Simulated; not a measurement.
# Sc5Ge4, PBE: a self-consistent calculation at fixed positions

Program: an electronic-structure code (development build), plane waves with its own PAW datasets. The cell is a known structure type with other elements put in, at an estimated volume. It was generated, and needn't be a real material.

## Input

Lengths are in Å, energies in eV and positions fractional. Keys for the starting density, mixing and convergence are left out.

```yaml
crystal:
  lattice:
    - [0.0, 0.0, 3.50253]
    - [5.002922, -5.002922, 1.751265]
    - [5.002922, 5.002922, -1.751265]
  atoms:
    - { symbol: Sc, position: [0.0, 0.0, 0.0] }
    - { symbol: Ge, position: [0.284, 0.7678, 0.3358] }
    - { symbol: Ge, position: [0.0518, 0.6642, 0.7678] }
    - { symbol: Ge, position: [0.716, 0.2322, 0.6642] }
    - { symbol: Ge, position: [0.9482, 0.3358, 0.2322] }
    - { symbol: Sc, position: [0.3682, 0.9368, 0.6732] }
    - { symbol: Sc, position: [0.305, 0.3268, 0.9368] }
    - { symbol: Sc, position: [0.6318, 0.0632, 0.3268] }
    - { symbol: Sc, position: [0.695, 0.6732, 0.0632] }
kpoints:
  mp_grid: { grid: [5, 3, 3], shift: [0.5, 0.0, 0.0] }
magnetization:
  spin_polarized: false
scf:
  occupations: { method: fermi_dirac, width: 0.0169 }
  lower_state_search: "off"
hamiltonian:
  pseudopotentials: { kind: paw }
  xc: pbe
basis:
  ecutwfc: 420
```

## Result

- Free energy: -27860.0230 eV per cell, -3095.5581 eV per atom (its zero depends on the PAW datasets)
- Energy extrapolated to zero smearing: -27860.0157 eV per cell
- Valence electrons: 111
- k-points at the start of the run: 23
- Spin: not polarised

Electrons near each atom are the smooth valence density's integral over a sphere (radii in Å: Sc 1.40, Ge 1.40). The spheres may overlap, only waves up to 11 Å⁻¹ are summed, and the values aren't ionic charges.

| Atom | Electrons |
|---|---|
| Sc 1 | 9.77 |
| Ge 2 | 13.07 |
| Ge 3 | 13.07 |
| Ge 4 | 13.07 |
| Ge 5 | 13.07 |
| Sc 6 | 9.81 |
| Sc 7 | 9.81 |
| Sc 8 | 9.81 |
| Sc 9 | 9.81 |

Long-wave Fourier components of the smooth valence density, as its integral over the cell times exp(-iG·r), in electrons:

| h k l | d, Å | Re | Im |
|---|---|---|---|
| 0 0 1 | 7.075 | 8.28 | 0.00 |
| 0 1 0 | 7.075 | 8.28 | 0.00 |
| 0 1 1 | 5.003 | -8.92 | 0.00 |
| 0 1 -1 | 5.003 | -8.92 | 0.00 |
| 0 0 2 | 3.538 | -21.6 | 0.00 |
| 0 2 0 | 3.538 | -21.6 | 0.00 |
| 1 0 0 | 3.306 | 7.94 | 0.00 |
| 1 0 -1 | 3.306 | 7.94 | 0.00 |
| 1 1 0 | 3.306 | 7.94 | 0.00 |
| 1 1 -1 | 3.306 | 7.94 | 0.00 |
| 0 1 2 | 3.164 | -4.51 | 0.00 |
| 0 1 -2 | 3.164 | 13.0 | 0.00 |
| 0 2 1 | 3.164 | 13.0 | 0.00 |
| 0 2 -1 | 3.164 | -4.52 | 0.00 |

This state isn't known to be the ground state.
